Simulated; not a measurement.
# O4Ta3N4, r2SCAN: a self-consistent calculation at fixed positions

Program: an electronic-structure code (development build), plane waves with its own PAW datasets. The cell is a crystal's, with a point defect. It was generated, and needn't be a real material.

## Input

Lengths are in Å, energies in eV and positions fractional. Keys for the starting density, mixing and convergence are left out.

```yaml
crystal:
  lattice:
    - [5.044121, -0.001278, 0.007464]
    - [-0.001296, 5.094191, -0.017978]
    - [-0.866643, -0.018028, 5.199459]
  atoms:
    - { symbol: O, position: [0.076258, 0.33774, 0.334662] }
    - { symbol: O, position: [0.923616, 0.829664, 0.150352] }
    - { symbol: O, position: [0.938444, 0.665553, 0.6438] }
    - { symbol: O, position: [0.074973, 0.170007, 0.831528] }
    - { symbol: Ta, position: [0.288087, 0.051633, 0.211481] }
    - { symbol: Ta, position: [0.688062, 0.552891, 0.268106] }
    - { symbol: Ta, position: [0.714964, 0.964207, 0.793218] }
    - { symbol: "N", position: [0.434221, 0.757514, 0.470475] }
    - { symbol: "N", position: [0.566975, 0.261127, 0.03538] }
    - { symbol: "N", position: [0.546573, 0.242507, 0.5213] }
    - { symbol: "N", position: [0.440411, 0.7403, 0.96762] }
kpoints:
  mp_grid: { grid: [4, 4, 4], shift: [0.0, 0.0, 0.5] }
magnetization:
  spin_polarized: false
scf:
  occupations: { method: fermi_dirac }
  lower_state_search: "off"
hamiltonian:
  pseudopotentials: { kind: paw }
  xc: r2scan
basis:
  ecutwfc: 500
```

## Result

- Free energy: -33645.5017 eV per cell, -3058.6820 eV per atom (its zero depends on the PAW datasets)
- Energy extrapolated to zero smearing: -33645.3616 eV per cell
- Valence electrons: 83
- k-points at the start of the run: 32
- Spin: not polarised

Electrons near each atom are the smooth valence density's integral over a sphere (radii in Å: O 0.95, Ta 1.40, N 1.02). The spheres may overlap, only waves up to 11 Å⁻¹ are summed, and the values aren't ionic charges.

| Atom | Electrons |
|---|---|
| O 1 | 5.60 |
| O 2 | 5.79 |
| O 3 | 5.51 |
| O 4 | 5.55 |
| Ta 5 | 11.47 |
| Ta 6 | 11.58 |
| Ta 7 | 11.34 |
| N 8 | 4.77 |
| N 9 | 4.91 |
| N 10 | 4.72 |
| N 11 | 4.76 |

Long-wave Fourier components of the smooth valence density, as its integral over the cell times exp(-iG·r), in electrons:

| h k l | d, Å | Re | Im |
|---|---|---|---|
| 0 0 1 | 5.201 | 3.53 | -10.1 |
| 0 1 0 | 5.094 | 8.86 | 2.31 |
| 1 0 0 | 4.977 | -4.63 | 8.11 |
| 1 0 -1 | 3.930 | 6.54 | -3.44 |
| 0 1 -1 | 3.652 | 10.8 | -8.28 |
| 0 1 1 | 3.626 | 7.52 | 7.32 |
| 1 -1 0 | 3.563 | 7.27 | -5.70 |
| 1 1 0 | 3.557 | -9.05 | -6.67 |
| 1 0 1 | 3.334 | -6.99 | 3.50 |
| 1 1 -1 | 3.118 | 17.8 | 0.09 |
| 1 -1 -1 | 3.106 | 19.7 | 6.03 |
| 1 -1 1 | 2.797 | -8.87 | -3.15 |
| 1 1 1 | 2.783 | -8.80 | 1.29 |
| 0 0 2 | 2.600 | -9.88 | 0.82 |

This state isn't known to be the ground state.
